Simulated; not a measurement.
# F6CrCs2, PBE: a self-consistent calculation at fixed positions

Program: an electronic-structure code (development build), plane waves with its own PAW datasets. The cell is strained, with displaced atoms. It was generated, and needn't be a real material.

## Input

Lengths are in Å, energies in eV and positions fractional. Keys for the starting density, mixing and convergence are left out.

```yaml
crystal:
  lattice:
    - [0.085745, 4.53072, 4.593959]
    - [4.551261, 0.044963, 4.634741]
    - [4.495457, 4.515697, 0.100768]
  atoms:
    - { symbol: F, position: [0.785781, 0.192902, 0.223261] }
    - { symbol: F, position: [0.162998, 0.839096, 0.212667] }
    - { symbol: F, position: [0.194452, 0.795809, 0.800451] }
    - { symbol: F, position: [0.849494, 0.158463, 0.807047] }
    - { symbol: F, position: [0.224553, 0.192053, 0.774091] }
    - { symbol: F, position: [0.795804, 0.771006, 0.20928] }
    - { symbol: Cr, position: [0.033819, 0.998685, 0.97533] }
    - { symbol: Cs, position: [0.25074, 0.256339, 0.224655] }
    - { symbol: Cs, position: [0.740011, 0.744575, 0.764024] }
kpoints:
  mp_grid: { grid: [4, 4, 4], shift: [0.0, 0.0, 0.5] }
magnetization:
  spin_polarized: false
scf:
  occupations: { method: fermi_dirac, width: 0.0232 }
  lower_state_search: "off"
hamiltonian:
  pseudopotentials: { kind: paw }
  xc: pbe
basis:
  ecutwfc: 420
```

## Result

- Free energy: -19574.7649 eV per cell, -2174.9739 eV per atom (its zero depends on the PAW datasets)
- Energy extrapolated to zero smearing: -19574.7286 eV per cell
- Valence electrons: 74
- k-points at the start of the run: 32
- Spin: not polarised

Electrons near each atom are the smooth valence density's integral over a sphere (radii in Å: F 0.96, Cr 1.40, Cs 1.40). The spheres may overlap, only waves up to 11 Å⁻¹ are summed, and the values aren't ionic charges.

| Atom | Electrons |
|---|---|
| F 1 | 6.68 |
| F 2 | 6.77 |
| F 3 | 6.77 |
| F 4 | 6.86 |
| F 5 | 6.74 |
| F 6 | 6.66 |
| Cr 7 | 16.66 |
| Cs 8 | 6.69 |
| Cs 9 | 6.69 |

Long-wave Fourier components of the smooth valence density, as its integral over the cell times exp(-iG·r), in electrons:

| h k l | d, Å | Re | Im |
|---|---|---|---|
| 1 1 1 | 5.302 | 22.2 | -0.56 |
| 0 1 0 | 5.232 | 25.6 | 0.73 |
| 1 0 0 | 5.169 | 24.7 | -2.52 |
| 0 0 1 | 5.147 | 22.5 | 1.26 |
| 1 1 0 | 4.562 | 14.2 | -2.28 |
| 1 0 1 | 4.500 | 18.2 | -0.83 |
| 0 1 1 | 4.479 | 14.4 | 3.32 |
| 1 2 1 | 3.247 | 8.32 | -3.67 |
| 2 1 1 | 3.225 | 10.4 | -0.35 |
| 1 1 2 | 3.185 | 8.33 | 5.34 |
| 0 1 -1 | 3.183 | 9.78 | -1.56 |
| 1 -1 0 | 3.164 | 13.2 | -3.92 |
| 1 0 -1 | 3.147 | 6.17 | -3.30 |
| 2 2 1 | 2.779 | 7.94 | -3.43 |

This state isn't known to be the ground state.
